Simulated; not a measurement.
# Tl8Ca4O16, PBE: a self-consistent calculation at fixed positions

Program: an electronic-structure code (development build), plane waves with its own PAW datasets. The cell is a slab in vacuum. It was generated, and needn't be a real material.

## Input

Lengths are in Å, energies in eV and positions fractional. Keys for the starting density, mixing and convergence are left out.

```yaml
crystal:
  lattice:
    - [5.793487, 0.0, 0.0]
    - [0.92937, -3.196501, 0.0]
    - [0.0, 0.0, 36.87509763]
  atoms:
    - { symbol: Tl, position: [0.234212, 0.346474, 0.28543769] }
    - { symbol: Tl, position: [0.232414, 0.375894, 0.57029374] }
    - { symbol: Tl, position: [0.695559, 0.644457, 0.43083093] }
    - { symbol: Tl, position: [0.677304, 0.702617, 0.71458518] }
    - { symbol: Tl, position: [0.746132, 0.587971, 0.32755512] }
    - { symbol: Tl, position: [0.704434, 0.642198, 0.61503867] }
    - { symbol: Tl, position: [0.244288, 0.368439, 0.47073415] }
    - { symbol: Tl, position: [0.262363, 0.368818, 0.75823158] }
    - { symbol: Ca, position: [0.789275, 0.095395, 0.23233902] }
    - { symbol: Ca, position: [0.794623, 0.117688, 0.52425508] }
    - { symbol: Ca, position: [0.179671, 0.930277, 0.37872789] }
    - { symbol: Ca, position: [0.197895, 0.934442, 0.66574261] }
    - { symbol: O, position: [0.405937, 0.331347, 0.41180633] }
    - { symbol: O, position: [0.398909, 0.295552, 0.6963365] }
    - { symbol: O, position: [0.57112, 0.733322, 0.26826956] }
    - { symbol: O, position: [0.562116, 0.705897, 0.55467908] }
    - { symbol: O, position: [0.55919, 0.719532, 0.48780508] }
    - { symbol: O, position: [0.527989, 0.721247, 0.76949214] }
    - { symbol: O, position: [0.409868, 0.312992, 0.34556205] }
    - { symbol: O, position: [0.368757, 0.326289, 0.62659979] }
    - { symbol: O, position: [0.003541, 0.996249, 0.30830673] }
    - { symbol: O, position: [0.96775, 0.015382, 0.59445979] }
    - { symbol: O, position: [0.996046, 0.97248, 0.44791574] }
    - { symbol: O, position: [0.991931, 0.031169, 0.73590894] }
    - { symbol: O, position: [0.077328, 0.483781, 0.23050787] }
    - { symbol: O, position: [0.059638, 0.462897, 0.51879754] }
    - { symbol: O, position: [0.914129, 0.536816, 0.38211414] }
    - { symbol: O, position: [0.899035, 0.574279, 0.66991213] }
kpoints:
  mp_grid: { grid: [3, 6, 1], shift: [0.0, 0.0, 0.0] }
magnetization:
  spin_polarized: false
scf:
  occupations: { method: fermi_dirac }
  lower_state_search: "off"
hamiltonian:
  pseudopotentials: { kind: paw }
  xc: pbe
efield:
  axis: 3
  dipole_correction: true
basis:
  ecutwfc: 420
```

## Result

- Free energy: -107891.5052 eV per cell, -3853.2680 eV per atom (its zero depends on the PAW datasets)
- Energy extrapolated to zero smearing: -107891.4781 eV per cell
- Valence electrons: 240
- k-points at the start of the run: 10
- Spin: not polarised

Electrons near each atom are the smooth valence density's integral over a sphere (radii in Å: Tl 1.40, Ca 1.40, O 0.95). The spheres may overlap, only waves up to 11 Å⁻¹ are summed, and the values aren't ionic charges.

| Atom | Electrons |
|---|---|
| Tl 1 | 11.25 |
| Tl 2 | 11.28 |
| Tl 3 | 11.27 |
| Tl 4 | 11.35 |
| Tl 5 | 11.22 |
| Tl 6 | 11.18 |
| Tl 7 | 11.33 |
| Tl 8 | 11.21 |
| Ca 9 | 8.54 |
| Ca 10 | 8.67 |
| Ca 11 | 8.69 |
| Ca 12 | 8.67 |
| O 13 | 5.54 |
| O 14 | 5.61 |
| O 15 | 5.51 |
| O 16 | 5.53 |
| O 17 | 5.53 |
| O 18 | 5.50 |
| O 19 | 5.49 |
| O 20 | 5.54 |
| O 21 | 5.62 |
| O 22 | 5.56 |
| O 23 | 5.56 |
| O 24 | 5.47 |
| O 25 | 5.55 |
| O 26 | 5.72 |
| O 27 | 5.65 |
| O 28 | 5.62 |

Long-wave Fourier components of the smooth valence density, as its integral over the cell times exp(-iG·r), in electrons:

| h k l | d, Å | Re | Im |
|---|---|---|---|
| 0 0 1 | 36.875 | -130 | 2.25 |
| 0 0 2 | 18.438 | -29.0 | 0.14 |
| 0 0 3 | 12.292 | 33.4 | -3.06 |
| 0 0 4 | 9.219 | 27.6 | 0.52 |
| 0 0 5 | 7.375 | -11.0 | 2.29 |
| 0 0 6 | 6.146 | -25.8 | 3.46 |
| 1 0 0 | 5.563 | 3.87 | -4.56 |
| 1 0 1 | 5.501 | 3.90 | -11.0 |
| 1 0 -1 | 5.501 | -9.42 | 13.7 |
| 1 0 2 | 5.326 | 4.07 | 1.42 |
| 1 0 -2 | 5.326 | -2.06 | 2.89 |
| 0 0 7 | 5.268 | 8.22 | -11.1 |
| 1 0 3 | 5.068 | -6.31 | 9.90 |
| 1 0 -3 | 5.068 | 6.57 | -9.72 |

This state isn't known to be the ground state.
